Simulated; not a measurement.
# Rh3Ta, a composed functional: a self-consistent calculation at fixed positions

Program: an electronic-structure code (development build), plane waves with its own PAW datasets. The cell is a known structure type with other elements put in, at an estimated volume. It was generated, and needn't be a real material.

## Input

Lengths are in Å, energies in eV and positions fractional. Keys for the starting density, mixing and convergence are left out.

```yaml
crystal:
  lattice:
    - [3.781325, 0.0, 0.0]
    - [0.0, 3.781325, 0.0]
    - [0.0, 0.0, 3.781325]
  atoms:
    - { symbol: Rh, position: [0.0, 0.5, 0.5] }
    - { symbol: Rh, position: [0.5, 0.0, 0.5] }
    - { symbol: Rh, position: [0.5, 0.5, 0.0] }
    - { symbol: Ta, position: [0.0, 0.0, 0.0] }
kpoints:
  mp_grid: { grid: [5, 5, 5], shift: [0.5, 0.5, 0.5] }
magnetization:
  spin_polarized: false
scf:
  occupations: { method: fermi_dirac }
  lower_state_search: "off"
hamiltonian:
  pseudopotentials: { kind: paw }
  xc: { exchange: { rpw86: 0.25, slater: 0.75 }, correlation: pbe }
basis:
  ecutwfc: 420
```

## Result

- Free energy: -28551.4300 eV per cell, -7137.8575 eV per atom (its zero depends on the PAW datasets)
- Energy extrapolated to zero smearing: -28551.3955 eV per cell
- Valence electrons: 64
- k-points at the start of the run: 10
- Spin: not polarised

Electrons near each atom are the smooth valence density's integral over a sphere (radii in Å: Rh 1.40, Ta 1.40). The spheres may overlap, only waves up to 11 Å⁻¹ are summed, and the values aren't ionic charges.

| Atom | Electrons |
|---|---|
| Rh 1 | 16.71 |
| Rh 2 | 16.71 |
| Rh 3 | 16.71 |
| Ta 4 | 11.55 |

Long-wave Fourier components of the smooth valence density, as its integral over the cell times exp(-iG·r), in electrons:

| h k l | d, Å | Re | Im |
|---|---|---|---|
| 0 0 1 | 3.781 | -4.32 | 0.00 |
| 0 1 0 | 3.781 | -4.32 | 0.00 |
| 1 0 0 | 3.781 | -4.32 | 0.00 |
| 0 1 1 | 2.674 | -3.95 | 0.00 |
| 0 1 -1 | 2.674 | -3.95 | 0.00 |
| 1 0 1 | 2.674 | -3.95 | 0.00 |
| 1 0 -1 | 2.674 | -3.95 | 0.00 |
| 1 1 0 | 2.674 | -3.95 | 0.00 |
| 1 -1 0 | 2.674 | -3.95 | 0.00 |
| 1 1 1 | 2.183 | 26.5 | 0.00 |
| 1 1 -1 | 2.183 | 26.5 | 0.00 |
| 1 -1 1 | 2.183 | 26.5 | 0.00 |
| 1 -1 -1 | 2.183 | 26.5 | 0.00 |
| 0 0 2 | 1.891 | 21.1 | 0.00 |

This state isn't known to be the ground state.
